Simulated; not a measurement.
# Ge2, r2SCAN: a self-consistent calculation at fixed positions

Program: an electronic-structure code (development build), plane waves with its own PAW datasets. The cell is a known structure type with other elements put in, at an estimated volume. It was generated, and needn't be a real material.

## Input

Lengths are in Å, energies in eV and positions fractional. Keys for the starting density, mixing and convergence are left out.

```yaml
crystal:
  lattice:
    - [1.440956, 2.495804, 0.0]
    - [-1.440956, 2.495804, 0.0]
    - [0.0, 0.0, 5.349727]
  atoms:
    - { symbol: Ge, position: [0.33333, 0.33334, 0.25] }
    - { symbol: Ge, position: [0.66666, 0.66667, 0.75] }
kpoints:
  mp_grid: { grid: [7, 7, 4], shift: [0.0, 0.0, 0.0] }
magnetization:
  spin_polarized: false
scf:
  occupations: { method: fermi_dirac }
  lower_state_search: "off"
hamiltonian:
  pseudopotentials: { kind: paw }
  xc: r2scan
basis:
  ecutwfc: 500
```

## Result

- Free energy: -8604.6073 eV per cell, -4302.3036 eV per atom (its zero depends on the PAW datasets)
- Energy extrapolated to zero smearing: -8604.5844 eV per cell
- Valence electrons: 28
- k-points at the start of the run: 24
- Spin: not polarised

Electrons near each atom are the smooth valence density's integral over a sphere (radii in Å: Ge 1.40). The spheres may overlap, only waves up to 11 Å⁻¹ are summed, and the values aren't ionic charges.

| Atom | Electrons |
|---|---|
| Ge 1 | 12.70 |
| Ge 2 | 12.70 |

Long-wave Fourier components of the smooth valence density, as its integral over the cell times exp(-iG·r), in electrons:

| h k l | d, Å | Re | Im |
|---|---|---|---|
| 0 0 2 | 2.675 | -18.0 | 0.00 |
| 0 1 0 | 2.496 | -8.56 | 0.00 |
| 1 0 0 | 2.496 | -8.56 | 0.00 |
| 1 1 0 | 2.496 | -8.56 | 0.00 |
| 0 1 1 | 2.262 | -13.8 | 0.00 |
| 0 1 -1 | 2.262 | 13.8 | 0.00 |
| 1 0 1 | 2.262 | -13.8 | 0.00 |
| 1 0 -1 | 2.262 | 13.8 | 0.00 |
| 1 1 1 | 2.262 | 13.8 | 0.00 |
| 1 1 -1 | 2.262 | -13.8 | 0.00 |
| 0 1 2 | 1.825 | 6.75 | 0.00 |
| 0 1 -2 | 1.825 | 6.75 | 0.00 |
| 1 0 2 | 1.825 | 6.75 | 0.00 |
| 1 0 -2 | 1.825 | 6.75 | 0.00 |

This state isn't known to be the ground state.
